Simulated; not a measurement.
# Pd6Sc2, r2SCAN: a self-consistent calculation at fixed positions

Program: an electronic-structure code (development build), plane waves with its own PAW datasets. The cell is strained, with displaced atoms. It was generated, and needn't be a real material.

## Input

Lengths are in Å, energies in eV and positions fractional. Keys for the starting density, mixing and convergence are left out.

```yaml
crystal:
  lattice:
    - [3.963692, -0.037194, -3.947005]
    - [-0.018857, 3.942536, 0.018336]
    - [3.999368, -0.000521, 3.982681]
  atoms:
    - { symbol: Pd, position: [0.270092, 0.481144, 0.758991] }
    - { symbol: Pd, position: [0.758158, 0.523338, 0.243683] }
    - { symbol: Pd, position: [0.971295, 0.999739, 0.528925] }
    - { symbol: Pd, position: [0.480634, 0.018963, 0.003907] }
    - { symbol: Pd, position: [0.241057, 0.512598, 0.269155] }
    - { symbol: Pd, position: [0.727908, 0.532033, 0.760919] }
    - { symbol: Sc, position: [0.972635, 0.965062, 0.973809] }
    - { symbol: Sc, position: [0.508145, 0.976989, 0.494266] }
kpoints:
  mp_grid: { grid: [3, 5, 3], shift: [0.5, 0.0, 0.5] }
magnetization:
  spin_polarized: false
scf:
  occupations: { method: gaussian, width: 0.1372 }
  lower_state_search: "off"
hamiltonian:
  pseudopotentials: { kind: paw }
  xc: r2scan
basis:
  ecutwfc: 500
```

## Result

- Free energy: -46201.7412 eV per cell, -5775.2176 eV per atom (its zero depends on the PAW datasets)
- Energy extrapolated to zero smearing: -46201.7211 eV per cell
- Valence electrons: 130
- k-points at the start of the run: 23
- Spin: not polarised

Electrons near each atom are the smooth valence density's integral over a sphere (radii in Å: Pd 1.40, Sc 1.40). The spheres may overlap, only waves up to 11 Å⁻¹ are summed, and the values aren't ionic charges.

| Atom | Electrons |
|---|---|
| Pd 1 | 17.50 |
| Pd 2 | 17.48 |
| Pd 3 | 17.49 |
| Pd 4 | 17.49 |
| Pd 5 | 17.40 |
| Pd 6 | 17.60 |
| Sc 7 | 9.79 |
| Sc 8 | 9.73 |

Long-wave Fourier components of the smooth valence density, as its integral over the cell times exp(-iG·r), in electrons:

| h k l | d, Å | Re | Im |
|---|---|---|---|
| 0 0 1 | 5.644 | 0.84 | 3.70 |
| 1 0 0 | 5.593 | -2.73 | 2.91 |
| 1 0 1 | 3.981 | -13.1 | -1.63 |
| 1 0 -1 | 3.965 | -11.9 | -0.07 |
| 0 1 0 | 3.942 | -12.3 | 5.49 |
| 1 -1 0 | 3.243 | 6.95 | 0.57 |
| 0 1 -1 | 3.232 | -2.12 | -3.89 |
| 0 1 1 | 3.232 | 0.95 | 1.95 |
| 1 1 0 | 3.202 | -3.53 | 4.41 |
| 0 0 2 | 2.822 | -10.8 | 2.39 |
| 1 -1 1 | 2.815 | -9.95 | 2.32 |
| 1 -1 -1 | 2.809 | -8.36 | -18.1 |
| 2 0 0 | 2.797 | -10.7 | 7.60 |
| 1 1 1 | 2.788 | -11.2 | 3.56 |

This state isn't known to be the ground state.
